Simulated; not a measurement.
# Ag2HoIn, a composed functional: a self-consistent calculation at fixed positions

Program: an electronic-structure code (development build), plane waves with its own PAW datasets. The cell is a known structure type with other elements put in, at an estimated volume. It was generated, and needn't be a real material.

## Input

Lengths are in Å, energies in eV and positions fractional. Keys for the starting density, mixing and convergence are left out.

```yaml
crystal:
  lattice:
    - [0.0, 3.481174, 3.481174]
    - [3.481174, 0.0, 3.481174]
    - [3.481174, 3.481174, 0.0]
  atoms:
    - { symbol: Ag, position: [0.25, 0.25, 0.25] }
    - { symbol: Ag, position: [0.75, 0.75, 0.75] }
    - { symbol: Ho, position: [0.5, 0.5, 0.5] }
    - { symbol: In, position: [0.0, 0.0, 0.0] }
kpoints:
  mp_grid: { grid: [5, 5, 5], shift: [0.0, 0.0, 0.0] }
magnetization:
  spin_polarized: false
scf:
  occupations: { method: fermi_dirac }
  lower_state_search: standard
hamiltonian:
  pseudopotentials: { kind: paw }
  xc: { exchange: r2scan, correlation: pbesol }
basis:
  ecutwfc: 500
```

## Result

- Free energy: -32186.2670 eV per cell, -8046.5667 eV per atom (its zero depends on the PAW datasets)
- Energy extrapolated to zero smearing: -32186.0482 eV per cell
- Valence electrons: 72
- k-points at the start of the run: 63 (the crystal's symmetry wasn't imposed)
- Spin: not polarised

Electrons near each atom are the smooth valence density's integral over a sphere (radii in Å: Ag 1.40, Ho 1.40, In 1.40). The spheres may overlap, only waves up to 11 Å⁻¹ are summed, and the values aren't ionic charges.

| Atom | Electrons |
|---|---|
| Ag 1 | 18.14 |
| Ag 2 | 18.14 |
| Ho 3 | 18.91 |
| In 4 | 11.47 |

Long-wave Fourier components of the smooth valence density, as its integral over the cell times exp(-iG·r), in electrons:

| h k l | d, Å | Re | Im |
|---|---|---|---|
| 0 0 1 | 4.020 | -6.57 | 0.00 |
| 0 1 0 | 4.020 | -6.57 | 0.00 |
| 1 0 0 | 4.020 | -6.57 | 0.00 |
| 1 1 1 | 4.020 | -6.57 | 0.00 |
| 0 1 1 | 3.481 | -4.52 | 0.00 |
| 1 0 1 | 3.481 | -4.52 | 0.00 |
| 1 1 0 | 3.481 | -4.52 | 0.00 |
| 0 1 -1 | 2.462 | 39.1 | 0.00 |
| 1 0 -1 | 2.462 | 39.1 | 0.00 |
| 1 1 2 | 2.462 | 39.1 | 0.00 |
| 1 2 1 | 2.462 | 39.1 | 0.00 |
| 1 -1 0 | 2.462 | 39.1 | 0.00 |
| 2 1 1 | 2.462 | 39.1 | 0.00 |
| 0 1 2 | 2.099 | -4.90 | 0.00 |

This state isn't known to be the ground state.
